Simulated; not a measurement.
# Ga8Cd4S16, r2SCAN: a self-consistent calculation at fixed positions

Program: an electronic-structure code (development build), plane waves with its own PAW datasets. The cell is a crystal's, with a point defect. It was generated, and needn't be a real material.

## Input

Lengths are in Å, energies in eV and positions fractional. Keys for the starting density, mixing and convergence are left out.

```yaml
crystal:
  lattice:
    - [2.805517, 8.407718, 5.05593]
    - [8.422106, -2.806283, 5.059016]
    - [2.808303, 2.804898, -5.061334]
  atoms:
    - { symbol: Ga, position: [0.245875, 0.130336, 0.377292] }
    - { symbol: Ga, position: [0.251062, 0.618873, 0.885863] }
    - { symbol: Ga, position: [0.753817, 0.367074, 0.127447] }
    - { symbol: Ga, position: [0.747107, 0.876906, 0.6276] }
    - { symbol: Ga, position: [0.383002, 0.432301, 0.313859] }
    - { symbol: Ga, position: [0.369044, 0.935496, 0.820707] }
    - { symbol: Ga, position: [0.878289, 0.187937, 0.566484] }
    - { symbol: Ga, position: [0.87157, 0.693283, 0.066469] }
    - { symbol: Cd, position: [0.992174, 0.999523, 0.008435] }
    - { symbol: S, position: [0.994438, 0.504836, 0.501375] }
    - { symbol: Cd, position: [0.500917, 0.250094, 0.755919] }
    - { symbol: Cd, position: [0.50013, 0.762649, 0.24694] }
    - { symbol: S, position: [0.205897, 0.104768, 0.019438] }
    - { symbol: S, position: [0.199055, 0.613948, 0.520584] }
    - { symbol: S, position: [0.69823, 0.355751, 0.770249] }
    - { symbol: Cd, position: [0.705365, 0.854567, 0.27504] }
    - { symbol: S, position: [0.291017, 0.416192, 0.000888] }
    - { symbol: S, position: [0.29608, 0.917014, 0.476716] }
    - { symbol: S, position: [0.795885, 0.170958, 0.230168] }
    - { symbol: S, position: [0.799384, 0.655226, 0.747071] }
    - { symbol: S, position: [0.440029, 0.210809, 0.377338] }
    - { symbol: S, position: [0.442895, 0.706791, 0.865623] }
    - { symbol: S, position: [0.944731, 0.468796, 0.12588] }
    - { symbol: S, position: [0.94019, 0.963665, 0.620913] }
    - { symbol: S, position: [0.061181, 0.270378, 0.622602] }
    - { symbol: S, position: [0.069452, 0.767439, 0.113554] }
    - { symbol: S, position: [0.563354, 0.020027, 0.860582] }
    - { symbol: S, position: [0.560148, 0.517242, 0.362252] }
kpoints:
  mp_grid: { grid: [2, 2, 3], shift: [0.5, 0.0, 0.5] }
magnetization:
  spin_polarized: false
scf:
  occupations: { method: cold, width: 0.0725 }
  lower_state_search: "off"
hamiltonian:
  pseudopotentials: { kind: paw }
  xc: r2scan
basis:
  ecutwfc: 500
```

## Result

- Free energy: -77900.6546 eV per cell, -2782.1662 eV per atom (its zero depends on the PAW datasets)
- Energy extrapolated to zero smearing: -77900.6545 eV per cell
- Valence electrons: 280
- k-points at the start of the run: 6
- Spin: not polarised

Electrons near each atom are the smooth valence density's integral over a sphere (radii in Å: Ga 1.40, Cd 1.40, S 1.32). The spheres may overlap, only waves up to 11 Å⁻¹ are summed, and the values aren't ionic charges.

| Atom | Electrons |
|---|---|
| Ga 1 | 12.14 |
| Ga 2 | 12.15 |
| Ga 3 | 12.16 |
| Ga 4 | 12.24 |
| Ga 5 | 12.27 |
| Ga 6 | 12.18 |
| Ga 7 | 12.21 |
| Ga 8 | 12.48 |
| Cd 9 | 18.74 |
| S 10 | 4.98 |
| Cd 11 | 18.76 |
| Cd 12 | 18.80 |
| S 13 | 5.37 |
| S 14 | 5.19 |
| S 15 | 5.34 |
| Cd 16 | 19.09 |
| S 17 | 5.39 |
| S 18 | 5.36 |
| S 19 | 5.47 |
| S 20 | 5.24 |
| S 21 | 5.37 |
| S 22 | 5.33 |
| S 23 | 5.22 |
| S 24 | 5.34 |
| S 25 | 5.31 |
| S 26 | 5.37 |
| S 27 | 5.39 |
| S 28 | 5.36 |

Long-wave Fourier components of the smooth valence density, as the integral over the cell of the density times exp(-iG·r), in electrons:

| h k l | d, Å | Re | Im |
|---|---|---|---|
| 1 0 0 | 9.805 | -17.0 | 14.0 |
| 0 1 0 | 9.747 | 23.2 | 9.74 |
| 1 1 0 | 8.052 | 0.25 | 6.13 |
| 0 0 1 | 6.304 | 13.0 | -14.6 |
| 1 -1 0 | 6.151 | 19.8 | 11.0 |
| 0 1 -1 | 5.783 | -24.7 | 8.53 |
| 1 0 1 | 5.652 | 23.9 | 0.98 |
| 1 1 -1 | 5.060 | 37.7 | -10.8 |
| 1 0 -1 | 5.011 | 1.02 | -4.81 |
| 2 1 0 | 4.931 | 11.0 | -12.0 |
| 0 1 1 | 4.911 | 16.4 | 30.8 |
| 1 2 0 | 4.909 | -5.33 | -51.0 |
| 1 -1 1 | 4.906 | 14.4 | -47.9 |
| 2 0 0 | 4.903 | -3.27 | 37.0 |

This state isn't known to be the ground state.
